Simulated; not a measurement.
# Sb4Ba4Pt4, LDA: a self-consistent calculation at fixed positions

Program: an electronic-structure code (development build), plane waves with its own PAW datasets. The cell is a known structure type with other elements put in, at an estimated volume. It was generated, and needn't be a real material.

## Input

Lengths are in Å, energies in eV and positions fractional. Keys for the starting density, mixing and convergence are left out.

```yaml
crystal:
  lattice:
    - [7.157947, 0.0, 0.0]
    - [0.0, 7.157947, 0.0]
    - [0.0, 0.0, 7.157947]
  atoms:
    - { symbol: Sb, position: [0.844, 0.844, 0.844] }
    - { symbol: Sb, position: [0.656, 0.156, 0.344] }
    - { symbol: Sb, position: [0.344, 0.656, 0.156] }
    - { symbol: Sb, position: [0.156, 0.344, 0.656] }
    - { symbol: Ba, position: [0.138, 0.138, 0.138] }
    - { symbol: Ba, position: [0.362, 0.862, 0.638] }
    - { symbol: Ba, position: [0.638, 0.362, 0.862] }
    - { symbol: Ba, position: [0.862, 0.638, 0.362] }
    - { symbol: Pt, position: [0.41, 0.41, 0.41] }
    - { symbol: Pt, position: [0.09, 0.59, 0.91] }
    - { symbol: Pt, position: [0.91, 0.09, 0.59] }
    - { symbol: Pt, position: [0.59, 0.91, 0.09] }
kpoints:
  mp_grid: { grid: [3, 3, 3], shift: [0.5, 0.5, 0.5] }
magnetization:
  spin_polarized: false
scf:
  occupations: { method: gaussian, width: 0.0114 }
  lower_state_search: "off"
hamiltonian:
  pseudopotentials: { kind: paw }
  xc: lda
basis:
  ecutwfc: 420
```

## Result

- Free energy: -97452.1049 eV per cell, -8121.0087 eV per atom (its zero depends on the PAW datasets)
- Energy extrapolated to zero smearing: -97452.1040 eV per cell
- Valence electrons: 172
- k-points at the start of the run: 4
- Spin: not polarised

Electrons near each atom are the smooth valence density's integral over a sphere (radii in Å: Sb 1.40, Ba 1.40, Pt 1.40). The spheres may overlap, only waves up to 11 Å⁻¹ are summed, and the values aren't ionic charges.

| Atom | Electrons |
|---|---|
| Sb 1 | 13.32 |
| Sb 2 | 13.32 |
| Sb 3 | 13.32 |
| Sb 4 | 13.32 |
| Ba 5 | 7.33 |
| Ba 6 | 7.33 |
| Ba 7 | 7.33 |
| Ba 8 | 7.33 |
| Pt 9 | 17.08 |
| Pt 10 | 17.08 |
| Pt 11 | 17.08 |
| Pt 12 | 17.08 |

Long-wave Fourier components of the smooth valence density, as the integral over the cell of the density times exp(-iG·r), in electrons:

| h k l | d, Å | Re | Im |
|---|---|---|---|
| 0 1 1 | 5.061 | 0.00 | 36.9 |
| 0 1 -1 | 5.061 | 0.00 | 36.9 |
| 1 0 1 | 5.061 | 0.00 | 36.9 |
| 1 0 -1 | 5.061 | 0.00 | -36.9 |
| 1 1 0 | 5.061 | 0.00 | 36.9 |
| 1 -1 0 | 5.061 | 0.00 | 36.9 |
| 1 1 1 | 4.133 | -19.6 | -7.44 |
| 1 1 -1 | 4.133 | -19.6 | 7.44 |
| 1 -1 1 | 4.133 | -19.6 | 7.44 |
| 1 -1 -1 | 4.133 | -19.6 | -7.44 |
| 0 0 2 | 3.579 | 3.04 | 0.00 |
| 0 2 0 | 3.579 | 3.04 | 0.00 |
| 2 0 0 | 3.579 | 3.04 | 0.00 |
| 0 1 2 | 3.201 | 0.00 | -25.7 |

This state isn't known to be the ground state.
